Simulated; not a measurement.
# N2In4F2, BLYP: a self-consistent calculation at fixed positions

Program: an electronic-structure code (development build), plane waves with its own PAW datasets. The cell is a known structure type with other elements put in, at an estimated volume, with no exact symmetry. It was generated, and needn't be a real material.

## Input

Lengths are in Å, energies in eV and positions fractional. Keys for the starting density, mixing and convergence are left out.

```yaml
crystal:
  lattice:
    - [0.0075194, 4.72891908, -0.06158053]
    - [4.73437593, 0.0075194, -0.00170218]
    - [2.37298857, 2.44208246, -5.71401032]
  atoms:
    - { symbol: "N", position: [0.511464, 0.47419, 0.011929] }
    - { symbol: "N", position: [0.235815, 0.737307, 0.506597] }
    - { symbol: In, position: [0.147789, 0.168371, 0.682384] }
    - { symbol: In, position: [0.898889, 0.40435, 0.176688] }
    - { symbol: In, position: [0.578672, 0.082869, 0.827888] }
    - { symbol: In, position: [0.824272, 0.825888, 0.342712] }
    - { symbol: F, position: [0.008033, 0.000682, 0.995372] }
    - { symbol: F, position: [0.728432, 0.236546, 0.517988] }
kpoints:
  mp_grid: { grid: [4, 4, 3], shift: [0.5, 0.5, 0.0] }
magnetization:
  spin_polarized: false
scf:
  occupations: { method: fermi_dirac, width: 0.0683 }
  lower_state_search: "off"
hamiltonian:
  pseudopotentials: { kind: paw }
  xc: blyp
basis:
  ecutwfc: 420
```

## Result

- Free energy: -24832.7370 eV per cell, -3104.0921 eV per atom (its zero depends on the PAW datasets)
- Energy extrapolated to zero smearing: -24832.7097 eV per cell
- Valence electrons: 76
- k-points at the start of the run: 24
- Spin: not polarised

Electrons near each atom are the smooth valence density's integral over a sphere (radii in Å: N 1.02, In 1.40, F 0.96). The spheres may overlap, only waves up to 11 Å⁻¹ are summed, and the values aren't ionic charges.

| Atom | Electrons |
|---|---|
| N 1 | 4.43 |
| N 2 | 4.43 |
| In 3 | 12.14 |
| In 4 | 11.80 |
| In 5 | 12.20 |
| In 6 | 11.76 |
| F 7 | 6.96 |
| F 8 | 6.99 |

Long-wave Fourier components of the smooth valence density, as its integral over the cell times exp(-iG·r), in electrons:

| h k l | d, Å | Re | Im |
|---|---|---|---|
| 0 0 1 | 5.681 | -0.48 | 1.40 |
| 1 0 1 | 4.406 | 11.9 | -11.1 |
| 0 1 1 | 4.371 | 12.4 | 10.9 |
| 0 1 0 | 4.369 | 11.7 | -12.7 |
| 1 0 0 | 4.325 | 10.8 | 13.0 |
| 1 1 1 | 3.351 | 0.14 | -2.26 |
| 1 -1 0 | 3.340 | -0.16 | -0.77 |
| 1 0 2 | 2.994 | -11.9 | -11.2 |
| 0 1 2 | 2.958 | -13.6 | 15.2 |
| 0 1 -1 | 2.957 | -12.5 | -15.3 |
| 1 0 -1 | 2.919 | -12.9 | 9.88 |
| 1 1 2 | 2.910 | 3.33 | -0.15 |
| 1 -1 1 | 2.902 | 2.50 | -1.57 |
| 1 1 0 | 2.862 | 3.51 | 0.26 |

This state isn't known to be the ground state.
